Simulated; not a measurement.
# CoC2N2Se2, a composed functional: a self-consistent calculation at fixed positions

Program: an electronic-structure code (development build), plane waves with its own PAW datasets. The cell is a known structure type with other elements put in, at an estimated volume. It was generated, and needn't be a real material.

## Input

Lengths are in Å, energies in eV and positions fractional. Keys for the starting density, mixing and convergence are left out.

```yaml
crystal:
  lattice:
    - [0.0, 3.875176, 0.0]
    - [5.511481, -1.937588, 0.0]
    - [1.753215, 0.0, -6.170243]
  atoms:
    - { symbol: Co, position: [0.0, 0.0, 0.0] }
    - { symbol: C, position: [0.76443, 0.52886, 0.78138] }
    - { symbol: C, position: [0.23557, 0.47114, 0.21862] }
    - { symbol: "N", position: [0.86195, 0.7239, 0.82706] }
    - { symbol: "N", position: [0.13805, 0.2761, 0.17294] }
    - { symbol: Se, position: [0.61852, 0.23704, 0.73194] }
    - { symbol: Se, position: [0.38148, 0.76296, 0.26806] }
kpoints:
  mp_grid: { grid: [5, 4, 3], shift: [0.5, 0.0, 0.0] }
magnetization:
  spin_polarized: false
scf:
  occupations: { method: fermi_dirac }
  lower_state_search: "off"
hamiltonian:
  pseudopotentials: { kind: paw }
  xc:
    exchange: { pbe: { weight: 1.0, kappa: 1.137, mu: 0.1633 } }
    correlation: { pbe: { weight: 1.0, beta: 0.0802 } }
basis:
  ecutwfc: 420
```

## Result

- Free energy: -17233.5848 eV per cell, -2461.9407 eV per atom (its zero depends on the PAW datasets)
- Energy extrapolated to zero smearing: -17233.4956 eV per cell
- Valence electrons: 67
- k-points at the start of the run: 31
- Spin: not polarised

Electrons near each atom are the smooth valence density's integral over a sphere (radii in Å: Co 1.39, C 1.06, N 1.02, Se 1.40). The spheres may overlap, only waves up to 11 Å⁻¹ are summed, and the values aren't ionic charges.

| Atom | Electrons |
|---|---|
| Co 1 | 16.32 |
| C 2 | 4.77 |
| C 3 | 4.77 |
| N 4 | 5.24 |
| N 5 | 5.24 |
| Se 6 | 15.36 |
| Se 7 | 15.36 |

Long-wave Fourier components of the smooth valence density, as its integral over the cell times exp(-iG·r), in electrons:

| h k l | d, Å | Re | Im |
|---|---|---|---|
| 0 0 1 | 6.170 | 18.0 | 0.00 |
| 0 1 0 | 5.302 | 9.59 | 0.00 |
| 0 1 1 | 4.707 | 30.7 | 0.00 |
| 1 0 0 | 3.640 | 1.36 | 0.00 |
| 1 -1 0 | 3.640 | 1.36 | 0.00 |
| 0 1 -1 | 3.568 | -4.44 | 0.00 |
| 1 0 1 | 3.272 | -7.75 | 0.00 |
| 1 -1 -1 | 3.272 | -7.75 | 0.00 |
| 0 0 2 | 3.085 | -16.8 | 0.00 |
| 0 1 2 | 3.054 | 4.96 | 0.00 |
| 1 0 -1 | 3.014 | 39.9 | 0.00 |
| 1 -1 1 | 3.014 | 39.9 | 0.00 |
| 0 2 1 | 2.720 | 18.8 | 0.00 |
| 0 2 0 | 2.651 | -10.2 | 0.00 |

This state isn't known to be the ground state.
